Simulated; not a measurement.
# NiO2Cu2, r2SCAN +U with spin-orbit coupling: a self-consistent calculation at fixed positions

Program: an electronic-structure code (development build), plane waves with its own PAW datasets. The cell is a known structure type with other elements put in, then strained and with its atoms displaced. It was generated, and needn't be a real material.

## Input

Lengths are in Å, energies in eV and positions fractional. Keys for the starting density, mixing and convergence are left out.

```yaml
crystal:
  lattice:
    - [0.007705, 2.631418, 0.00464]
    - [2.242347, -1.309036, -0.015885]
    - [-0.701723, 1.300701, -7.273282]
  atoms:
    - { symbol: Ni, position: [0.988949, 0.964345, 0.994922], spin: 2, spin_axis: [0.89833, -0.42838, -0.09743] }
    - { symbol: O, position: [0.364242, 0.602677, 0.85933] }
    - { symbol: O, position: [0.685103, 0.330004, 0.124999] }
    - { symbol: Cu, position: [0.723892, 0.210035, 0.654432], spin: 1, spin_axis: [0.89833, -0.42838, -0.09743] }
    - { symbol: Cu, position: [0.22902, 0.741886, 0.357849], spin: 1, spin_axis: [0.89833, -0.42838, -0.09743] }
kpoints:
  mp_grid: { grid: [8, 8, 3], shift: [0.0, 0.0, 0.0] }
magnetization:
  noncollinear: true
  spin_orbit: true
scf:
  occupations: { method: gaussian, width: 0.0107 }
hamiltonian:
  pseudopotentials: { kind: paw_fr }
  xc: r2scan
  hubbard:
    projectors: all-electron-ortho-atomic
    sites:
      - { species: Cu, l: d, u_eff: 1.51 }
      - { species: Ni, l: d, u_eff: 2.9 }
basis:
  ecutwfc: 500
```

## Result

- Free energy: -20234.2712 eV per cell, -4046.8542 eV per atom (its zero depends on the PAW datasets)
- Energy extrapolated to zero smearing: -20234.2712 eV per cell
- Valence electrons: 68
- k-points at the start of the run: 192
- Spin: spinor wavefunctions
- Total spin moment of the cell: about (0.8, -0.4, -0.1) μB

Electrons near each atom are the smooth valence density's integral over a sphere (radii in Å: Ni 1.38, O 0.95, Cu 1.40). The spheres may overlap, only waves up to 11 Å⁻¹ are summed, and the values aren't ionic charges. The spin moments are the program's own, under a smooth weight round each atom that overlaps its neighbours', so an atom can show some of a neighbour's spin and they needn't add up to the total.

| Atom | Electrons | Spin moment (x, y, z), μB |
|---|---|---|
| Ni 1 | 20.66 | 0.80, -0.38, -0.09 |
| O 2 | 5.99 | 0.21, -0.10, -0.02 |
| O 3 | 5.99 | 0.22, -0.10, -0.02 |
| Cu 4 | 18.85 | -0.02, 0.01, 0.00 |
| Cu 5 | 18.66 | -0.02, 0.01, 0.00 |

Eigenvalues of the Hubbard occupation matrices (spin and orbital together):

- Ni 1 3d: 0.30 0.40 0.58 0.97 0.99 0.99 0.99 0.99 0.99 1.00
- Cu 4 3d: 0.96 0.97 0.97 0.98 0.98 0.98 0.99 0.99 0.99 0.99
- Cu 5 3d: 0.97 0.97 0.98 0.98 0.98 0.98 0.99 0.99 0.99 0.99

Long-wave Fourier components of the smooth valence density, as its integral over the cell times exp(-iG·r), in electrons:

| h k l | d, Å | Re | Im |
|---|---|---|---|
| 0 0 1 | 7.280 | 3.06 | 1.74 |
| 0 0 2 | 3.640 | 4.71 | 1.52 |
| 0 0 3 | 2.427 | 30.3 | -2.59 |
| 1 0 0 | 2.263 | 7.34 | 1.33 |
| 1 -1 1 | 2.251 | 18.4 | 0.04 |
| 0 1 0 | 2.237 | 9.10 | 1.93 |
| 1 0 1 | 2.230 | -6.36 | -1.21 |
| 1 -1 0 | 2.221 | -15.3 | -0.97 |
| 0 1 -1 | 2.195 | -8.79 | -1.68 |
| 1 0 -1 | 2.099 | 23.5 | 5.29 |
| 0 1 1 | 2.086 | 21.6 | 3.04 |
| 1 -1 2 | 2.085 | 13.6 | -0.07 |
| 1 0 2 | 2.021 | 38.1 | 2.65 |
| 1 -1 -1 | 2.018 | 28.6 | -2.72 |

This state isn't known to be the ground state.
